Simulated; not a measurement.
# Br4Be2, r2SCAN: a self-consistent calculation at fixed positions

Program: an electronic-structure code (development build), plane waves with its own PAW datasets. The cell is strained, with displaced atoms. It was generated, and needn't be a real material.

## Input

Lengths are in Å, energies in eV and positions fractional. Keys for the starting density, mixing and convergence are left out.

```yaml
crystal:
  lattice:
    - [-0.003596, 0.01566, 5.003372]
    - [5.769106, 0.013159, -0.003613]
    - [2.898644, 5.099393, -2.488794]
  atoms:
    - { symbol: Br, position: [0.128691, 0.066499, 0.259821] }
    - { symbol: Br, position: [0.874322, 0.922132, 0.747118] }
    - { symbol: Br, position: [0.410763, 0.319071, 0.794372] }
    - { symbol: Br, position: [0.569339, 0.645689, 0.224953] }
    - { symbol: Be, position: [0.254705, 0.008185, 0.999414] }
    - { symbol: Be, position: [0.726512, 0.996492, 0.989257] }
kpoints:
  mp_grid: { grid: [4, 4, 4], shift: [0.5, 0.0, 0.5] }
magnetization:
  spin_polarized: false
scf:
  occupations: { method: fermi_dirac, width: 0.0571 }
  lower_state_search: "off"
hamiltonian:
  pseudopotentials: { kind: paw }
  xc: r2scan
basis:
  ecutwfc: 500
```

## Result

- Free energy: -11364.3475 eV per cell, -1894.0579 eV per atom (its zero depends on the PAW datasets)
- Energy extrapolated to zero smearing: -11364.3475 eV per cell
- Valence electrons: 32
- k-points at the start of the run: 32
- Spin: not polarised

Electrons near each atom are the smooth valence density's integral over a sphere (radii in Å: Br 1.40, Be 1.31). The spheres may overlap, only waves up to 11 Å⁻¹ are summed, and the values aren't ionic charges.

| Atom | Electrons |
|---|---|
| Br 1 | 6.21 |
| Br 2 | 6.22 |
| Br 3 | 6.33 |
| Br 4 | 6.21 |
| Be 5 | 2.59 |
| Be 6 | 2.46 |

Long-wave Fourier components of the smooth valence density, as its integral over the cell times exp(-iG·r), in electrons:

| h k l | d, Å | Re | Im |
|---|---|---|---|
| 0 0 1 | 5.101 | 4.27 | -0.11 |
| 0 1 1 | 5.032 | 4.87 | 0.38 |
| 0 1 0 | 5.012 | 6.25 | -0.26 |
| 1 0 0 | 4.503 | -1.85 | -0.59 |
| 1 0 -1 | 4.481 | 0.26 | -0.71 |
| 1 -1 -1 | 3.782 | -0.08 | -0.10 |
| 1 1 0 | 3.777 | 2.64 | 0.08 |
| 1 1 1 | 3.047 | -11.5 | -0.69 |
| 1 -1 0 | 3.040 | 10.5 | -0.53 |
| 1 -1 -2 | 3.036 | -11.5 | -0.44 |
| 1 1 -1 | 3.025 | 11.0 | 1.59 |
| 0 1 2 | 2.935 | 0.56 | 0.06 |
| 0 1 -1 | 2.923 | -2.07 | -0.88 |
| 0 2 1 | 2.885 | -8.31 | -1.04 |

This state isn't known to be the ground state.
